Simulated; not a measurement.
# Sr4Zn4As6, revPBE: a self-consistent calculation at fixed positions

Program: an electronic-structure code (development build), plane waves with its own PAW datasets. The cell is strained, with displaced atoms. It was generated, and needn't be a real material.

## Input

Lengths are in Å, energies in eV and positions fractional. Keys for the starting density, mixing and convergence are left out.

```yaml
crystal:
  lattice:
    - [-0.056675, 4.323407, 0.121933]
    - [8.382878, -2.269156, -0.157778]
    - [-0.978268, 1.900516, -9.925016]
  atoms:
    - { symbol: Sr, position: [0.312762, 0.894409, 0.337893] }
    - { symbol: Sr, position: [0.73667, 0.110835, 0.676197] }
    - { symbol: Sr, position: [0.44837, 0.723894, 0.953175] }
    - { symbol: Sr, position: [0.631808, 0.274285, 0.047626] }
    - { symbol: Zn, position: [0.02255, 0.761102, 0.695255] }
    - { symbol: Zn, position: [0.95912, 0.212219, 0.316845] }
    - { symbol: Zn, position: [0.468241, 0.484685, 0.657436] }
    - { symbol: Zn, position: [0.595383, 0.521536, 0.336083] }
    - { symbol: As, position: [0.072457, 0.033358, 0.88454] }
    - { symbol: As, position: [0.917506, 0.983407, 0.129024] }
    - { symbol: As, position: [0.136556, 0.496546, 0.22104] }
    - { symbol: As, position: [0.838455, 0.49029, 0.798686] }
    - { symbol: As, position: [0.378628, 0.223419, 0.460567] }
    - { symbol: As, position: [0.565922, 0.742268, 0.535828] }
kpoints:
  mp_grid: { grid: [5, 2, 2], shift: [0.5, 0.0, 0.5] }
magnetization:
  spin_polarized: false
scf:
  occupations: { method: gaussian, width: 0.2877 }
  lower_state_search: "off"
hamiltonian:
  pseudopotentials: { kind: paw }
  xc: revpbe
basis:
  ecutwfc: 420
```

## Result

- Free energy: -56659.5212 eV per cell, -4047.1087 eV per atom (its zero depends on the PAW datasets)
- Energy extrapolated to zero smearing: -56659.5088 eV per cell
- Valence electrons: 178
- k-points at the start of the run: 10
- Spin: not polarised

Electrons near each atom are the smooth valence density's integral over a sphere (radii in Å: Sr 1.40, Zn 1.40, As 1.40). The spheres may overlap, only waves up to 11 Å⁻¹ are summed, and the values aren't ionic charges.

| Atom | Electrons |
|---|---|
| Sr 1 | 8.07 |
| Sr 2 | 8.05 |
| Sr 3 | 8.01 |
| Sr 4 | 8.01 |
| Zn 5 | 11.12 |
| Zn 6 | 11.23 |
| Zn 7 | 11.22 |
| Zn 8 | 11.21 |
| As 9 | 14.04 |
| As 10 | 14.11 |
| As 11 | 14.16 |
| As 12 | 14.17 |
| As 13 | 14.08 |
| As 14 | 14.11 |

Long-wave Fourier components of the smooth valence density, as its integral over the cell times exp(-iG·r), in electrons:

| h k l | d, Å | Re | Im |
|---|---|---|---|
| 0 0 1 | 9.985 | -12.7 | -1.22 |
| 0 1 0 | 8.323 | -6.90 | -2.00 |
| 0 1 -1 | 6.676 | 29.5 | 1.09 |
| 0 1 1 | 6.144 | -3.55 | -4.10 |
| 0 0 2 | 4.992 | -18.3 | 4.63 |
| 0 1 -2 | 4.450 | 10.6 | -0.38 |
| 0 2 0 | 4.162 | 14.9 | -9.60 |
| 1 -1 0 | 4.147 | 22.6 | 1.53 |
| 0 1 2 | 4.130 | 35.2 | 0.62 |
| 1 0 0 | 4.123 | 4.05 | 6.05 |
| 1 -1 1 | 4.093 | 14.3 | 2.90 |
| 1 0 1 | 4.003 | 18.8 | 3.42 |
| 0 2 -1 | 3.962 | 22.6 | 7.58 |
| 0 2 1 | 3.731 | 33.3 | 1.59 |

This state isn't known to be the ground state.
